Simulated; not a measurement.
# Ge4Ba4, PBE: a self-consistent calculation at fixed positions

Program: an electronic-structure code (development build), plane waves with its own PAW datasets. The cell is a known structure type with other elements put in, then strained and with its atoms displaced. It was generated, and needn't be a real material.

## Input

Lengths are in Å, energies in eV and positions fractional. Keys for the starting density, mixing and convergence are left out.

```yaml
crystal:
  lattice:
    - [4.685555, 0.030979, 0.041534]
    - [2.296006, -7.023681, -0.007392]
    - [-0.061449, -0.027595, -6.897838]
  atoms:
    - { symbol: Ge, position: [0.508339, 0.181785, 0.417383] }
    - { symbol: Ge, position: [0.606887, 0.782986, 0.007463] }
    - { symbol: Ge, position: [0.634596, 0.737155, 0.630313] }
    - { symbol: Ge, position: [0.386158, 0.169696, 0.107468] }
    - { symbol: Ba, position: [0.037508, 0.915881, 0.220587] }
    - { symbol: Ba, position: [0.000709, 0.083858, 0.729092] }
    - { symbol: Ba, position: [0.208369, 0.540724, 0.772872] }
    - { symbol: Ba, position: [0.776911, 0.471659, 0.24045] }
kpoints:
  mp_grid: { grid: [4, 3, 3], shift: [0.5, 0.0, 0.0] }
magnetization:
  spin_polarized: false
scf:
  occupations: { method: fermi_dirac }
  lower_state_search: "off"
hamiltonian:
  pseudopotentials: { kind: paw }
  xc: pbe
basis:
  ecutwfc: 420
```

## Result

- Free energy: -40978.8926 eV per cell, -5122.3616 eV per atom (its zero depends on the PAW datasets)
- Energy extrapolated to zero smearing: -40978.8254 eV per cell
- Valence electrons: 96
- k-points at the start of the run: 18
- Spin: not polarised

Electrons near each atom are the smooth valence density's integral over a sphere (radii in Å: Ge 1.40, Ba 1.40). The spheres may overlap, only waves up to 11 Å⁻¹ are summed, and the values aren't ionic charges.

| Atom | Electrons |
|---|---|
| Ge 1 | 13.14 |
| Ge 2 | 13.15 |
| Ge 3 | 12.95 |
| Ge 4 | 13.19 |
| Ba 5 | 7.57 |
| Ba 6 | 7.43 |
| Ba 7 | 7.51 |
| Ba 8 | 7.51 |

Long-wave Fourier components of the smooth valence density, as its integral over the cell times exp(-iG·r), in electrons:

| h k l | d, Å | Re | Im |
|---|---|---|---|
| 0 1 0 | 7.038 | 11.5 | 3.15 |
| 0 0 1 | 6.897 | 4.96 | -5.69 |
| 0 1 1 | 4.946 | -14.3 | -0.77 |
| 0 1 -1 | 4.907 | 19.1 | 12.9 |
| 1 0 0 | 4.463 | -23.2 | 7.70 |
| 1 1 0 | 4.428 | -21.6 | -2.25 |
| 1 0 -1 | 3.780 | 1.31 | -11.7 |
| 1 1 -1 | 3.750 | -14.3 | -9.28 |
| 1 0 1 | 3.714 | -1.59 | 0.67 |
| 1 1 1 | 3.702 | -0.56 | -3.74 |
| 0 2 0 | 3.519 | -20.5 | -15.0 |
| 0 0 2 | 3.448 | 0.98 | -14.7 |
| 1 -1 0 | 3.337 | 13.4 | -4.96 |
| 1 2 0 | 3.294 | 21.3 | 1.51 |

This state isn't known to be the ground state.
